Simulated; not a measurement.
# Hg4La4, r2SCAN: a self-consistent calculation at fixed positions

Program: an electronic-structure code (development build), plane waves with its own PAW datasets. The cell is strained, with displaced atoms. It was generated, and needn't be a real material.

## Input

Lengths are in Å, energies in eV and positions fractional. Keys for the starting density, mixing and convergence are left out.

```yaml
crystal:
  lattice:
    - [7.634705, 0.153635, 0.004083]
    - [0.153635, 7.433406, -0.091786]
    - [0.002042, -0.045893, 3.777481]
  atoms:
    - { symbol: Hg, position: [0.981729, 0.993752, 0.073361] }
    - { symbol: Hg, position: [0.996113, 0.530175, 0.003574] }
    - { symbol: Hg, position: [0.49641, 0.029236, 0.01897] }
    - { symbol: Hg, position: [0.507422, 0.445153, 0.951308] }
    - { symbol: La, position: [0.283313, 0.255448, 0.449662] }
    - { symbol: La, position: [0.26431, 0.778003, 0.495909] }
    - { symbol: La, position: [0.72558, 0.265327, 0.496309] }
    - { symbol: La, position: [0.769837, 0.748184, 0.524174] }
kpoints:
  mp_grid: { grid: [3, 3, 5], shift: [0.5, 0.5, 0.0] }
magnetization:
  spin_polarized: false
scf:
  occupations: { method: fermi_dirac }
  lower_state_search: "off"
hamiltonian:
  pseudopotentials: { kind: paw }
  xc: r2scan
basis:
  ecutwfc: 500
```

## Result

- Free energy: -80372.1503 eV per cell, -10046.5188 eV per atom (its zero depends on the PAW datasets)
- Energy extrapolated to zero smearing: -80372.0229 eV per cell
- Valence electrons: 124
- k-points at the start of the run: 23
- Spin: not polarised

Electrons near each atom are the smooth valence density's integral over a sphere (radii in Å: Hg 1.40, La 1.40). The spheres may overlap, only waves up to 11 Å⁻¹ are summed, and the values aren't ionic charges.

| Atom | Electrons |
|---|---|
| Hg 1 | 18.75 |
| Hg 2 | 18.74 |
| Hg 3 | 18.87 |
| Hg 4 | 18.93 |
| La 5 | 8.36 |
| La 6 | 8.22 |
| La 7 | 8.37 |
| La 8 | 8.28 |

Long-wave Fourier components of the smooth valence density, as its integral over the cell times exp(-iG·r), in electrons:

| h k l | d, Å | Re | Im |
|---|---|---|---|
| 1 0 0 | 7.630 | -3.07 | 3.08 |
| 0 1 0 | 7.427 | 1.40 | -5.50 |
| 1 1 0 | 5.434 | -0.51 | 14.4 |
| 1 -1 0 | 5.217 | -0.51 | -17.2 |
| 2 0 0 | 3.815 | 37.4 | 6.41 |
| 0 0 1 | 3.777 | 34.8 | -5.39 |
| 0 2 0 | 3.714 | 31.8 | 2.95 |
| 2 1 0 | 3.451 | -1.81 | 0.15 |
| 0 1 -1 | 3.400 | 0.55 | 7.43 |
| 1 2 0 | 3.394 | 5.14 | -6.41 |
| 1 0 1 | 3.387 | -0.92 | -6.62 |
| 1 0 -1 | 3.382 | 2.49 | 10.3 |
| 2 -1 0 | 3.339 | 2.39 | 8.76 |
| 0 1 1 | 3.333 | -1.04 | -15.1 |

This state isn't known to be the ground state.
